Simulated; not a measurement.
# O2C3NH6F, r2SCAN: a self-consistent calculation at fixed positions

Program: an electronic-structure code (development build), plane waves with its own PAW datasets. The system is an isolated atom, molecule or cluster in a periodic box.

## Input

Lengths are in Å, energies in eV and positions fractional. Keys for the starting density, mixing and convergence are left out.

```yaml
crystal:
  lattice:
    - [14.598486, 0.0, 0.0]
    - [0.0, 13.839868, 0.0]
    - [0.0, 0.0, 14.469198]
  atoms:
    - { symbol: O, position: [0.604108277, 0.550981556, 0.625158833] }
    - { symbol: C, position: [0.539537154, 0.530319508, 0.572517616] }
    - { symbol: C, position: [0.495268637, 0.435457394, 0.576996516] }
    - { symbol: O, position: [0.418438475, 0.443807548, 0.63160533] }
    - { symbol: "N", position: [0.504982569, 0.608380192, 0.49939908] }
    - { symbol: C, position: [0.549956627, 0.573437829, 0.415026497] }
    - { symbol: H, position: [0.534052055, 0.385146415, 0.612893439] }
    - { symbol: H, position: [0.474733518, 0.402330051, 0.506665381] }
    - { symbol: H, position: [0.365132064, 0.463790963, 0.591368528] }
    - { symbol: H, position: [0.442306348, 0.594648274, 0.497952] }
    - { symbol: H, position: [0.517691141, 0.614853585, 0.36839467] }
    - { symbol: F, position: [0.634867936, 0.589094782, 0.420230168] }
    - { symbol: H, position: [0.530588083, 0.501919709, 0.406295106] }
kpoints:
  mp_grid: { grid: [1, 1, 1], shift: [0.0, 0.0, 0.0] }
magnetization:
  spin_polarized: false
scf:
  occupations: { method: fixed }
  lower_state_search: "off"
hamiltonian:
  pseudopotentials: { kind: paw }
  xc: r2scan
basis:
  ecutwfc: 500
```

## Result

- Free energy: -3178.4979 eV per cell, -244.4998 eV per atom (its zero depends on the PAW datasets)
- Valence electrons: 42
- k-points at the start of the run: 1
- Spin: not polarised

Electrons near each atom are the smooth valence density's integral over a sphere (radii in Å: O 0.95, C 1.06, N 1.02, H 0.66, F 0.96). The spheres may overlap, only waves up to 11 Å⁻¹ are summed, and the values aren't ionic charges.

| Atom | Electrons |
|---|---|
| O 1 | 5.88 |
| C 2 | 4.95 |
| C 3 | 5.01 |
| O 4 | 5.99 |
| N 5 | 5.46 |
| C 6 | 5.61 |
| H 7 | 0.96 |
| H 8 | 0.82 |
| H 9 | 0.95 |
| H 10 | 1.15 |
| H 11 | 1.03 |
| F 12 | 6.99 |
| H 13 | 0.98 |

Long-wave Fourier components of the smooth valence density, as its integral over the cell times exp(-iG·r), in electrons:

| h k l | d, Å | Re | Im |
|---|---|---|---|
| 1 0 0 | 14.598 | -36.1 | 7.62 |
| 0 0 1 | 14.469 | -34.4 | 6.90 |
| 0 1 0 | 13.840 | -36.6 | 7.44 |
| 1 0 1 | 10.277 | 32.4 | -12.8 |
| 1 0 -1 | 10.277 | 27.0 | -0.17 |
| 1 1 0 | 10.044 | 25.6 | -12.4 |
| 1 -1 0 | 10.044 | 37.2 | -0.65 |
| 0 1 1 | 10.001 | 33.9 | -13.6 |
| 0 1 -1 | 10.001 | 25.6 | -0.06 |
| 1 1 1 | 8.251 | -26.8 | 17.1 |
| 1 1 -1 | 8.251 | -15.4 | 4.99 |
| 1 -1 1 | 8.251 | -29.0 | 6.26 |
| 1 -1 -1 | 8.251 | -31.6 | -6.10 |
| 2 0 0 | 7.299 | 21.9 | -10.5 |

This state isn't known to be the ground state.
